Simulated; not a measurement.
# Fe4Si2O8, r2SCAN: a self-consistent calculation at fixed positions

Program: an electronic-structure code (development build), plane waves with its own PAW datasets. The cell is strained, with displaced atoms. It was generated, and needn't be a real material.

## Input

Lengths are in Å, energies in eV and positions fractional. Keys for the starting density, mixing and convergence are left out.

```yaml
crystal:
  lattice:
    - [0.113879, 4.445246, 4.208979]
    - [4.205317, 0.042425, 4.280433]
    - [4.077047, 4.38843, 0.170694]
  atoms:
    - { symbol: Fe, position: [0.617951, 0.631052, 0.624813] }
    - { symbol: Fe, position: [0.127943, 0.63312, 0.618798] }
    - { symbol: Fe, position: [0.621851, 0.623725, 0.130663] }
    - { symbol: Fe, position: [0.625346, 0.125147, 0.636747] }
    - { symbol: Si, position: [0.003392, 0.993052, 0.002417] }
    - { symbol: Si, position: [0.250136, 0.257277, 0.251463] }
    - { symbol: O, position: [0.365478, 0.367133, 0.364148] }
    - { symbol: O, position: [0.355965, 0.879748, 0.885785] }
    - { symbol: O, position: [0.366184, 0.364167, 0.89879] }
    - { symbol: O, position: [0.885343, 0.356038, 0.880588] }
    - { symbol: O, position: [0.900965, 0.35047, 0.37649] }
    - { symbol: O, position: [0.889025, 0.879066, 0.880627] }
    - { symbol: O, position: [0.374983, 0.894455, 0.357116] }
    - { symbol: O, position: [0.869147, 0.89186, 0.345905] }
kpoints:
  mp_grid: { grid: [4, 4, 4], shift: [0.0, 0.5, 0.0] }
magnetization:
  spin_polarized: false
scf:
  occupations: { method: methfessel_paxton, width: 0.1104 }
  lower_state_search: "off"
hamiltonian:
  pseudopotentials: { kind: paw }
  xc: r2scan
basis:
  ecutwfc: 500
```

## Result

- Free energy: -23769.3304 eV per cell, -1697.8093 eV per atom (its zero depends on the PAW datasets)
- Energy extrapolated to zero smearing: -23769.3304 eV per cell
- Valence electrons: 120
- k-points at the start of the run: 32
- Spin: not polarised

Electrons near each atom are the smooth valence density's integral over a sphere (radii in Å: Fe 1.40, Si 1.40, O 0.95). The spheres may overlap, only waves up to 11 Å⁻¹ are summed, and the values aren't ionic charges.

| Atom | Electrons |
|---|---|
| Fe 1 | 15.41 |
| Fe 2 | 15.42 |
| Fe 3 | 15.45 |
| Fe 4 | 15.46 |
| Si 5 | 5.86 |
| Si 6 | 5.91 |
| O 7 | 5.78 |
| O 8 | 5.79 |
| O 9 | 5.81 |
| O 10 | 5.73 |
| O 11 | 5.79 |
| O 12 | 5.75 |
| O 13 | 5.75 |
| O 14 | 5.84 |

Long-wave Fourier components of the smooth valence density, as the integral over the cell of the density times exp(-iG·r), in electrons:

| h k l | d, Å | Re | Im |
|---|---|---|---|
| 1 1 1 | 4.987 | -16.3 | -14.0 |
| 0 1 0 | 4.924 | -14.0 | 15.6 |
| 1 0 0 | 4.798 | -16.0 | 14.4 |
| 0 0 1 | 4.716 | -14.7 | 14.7 |
| 1 0 1 | 4.395 | -0.54 | 0.09 |
| 1 1 0 | 4.153 | 1.21 | 0.02 |
| 0 1 1 | 4.079 | 0.52 | -0.02 |
| 2 1 1 | 3.054 | 2.04 | -0.13 |
| 1 2 1 | 3.000 | 1.92 | 0.79 |
| 1 -1 0 | 2.996 | 1.98 | 2.10 |
| 0 1 -1 | 2.984 | 2.03 | -1.24 |
| 1 1 2 | 2.983 | 1.94 | -2.07 |
| 1 0 -1 | 2.828 | 1.62 | 0.04 |
| 2 1 2 | 2.647 | 17.9 | -15.2 |

This state isn't known to be the ground state. Spin polarisation was switched off, and a magnetic state may lie much lower.
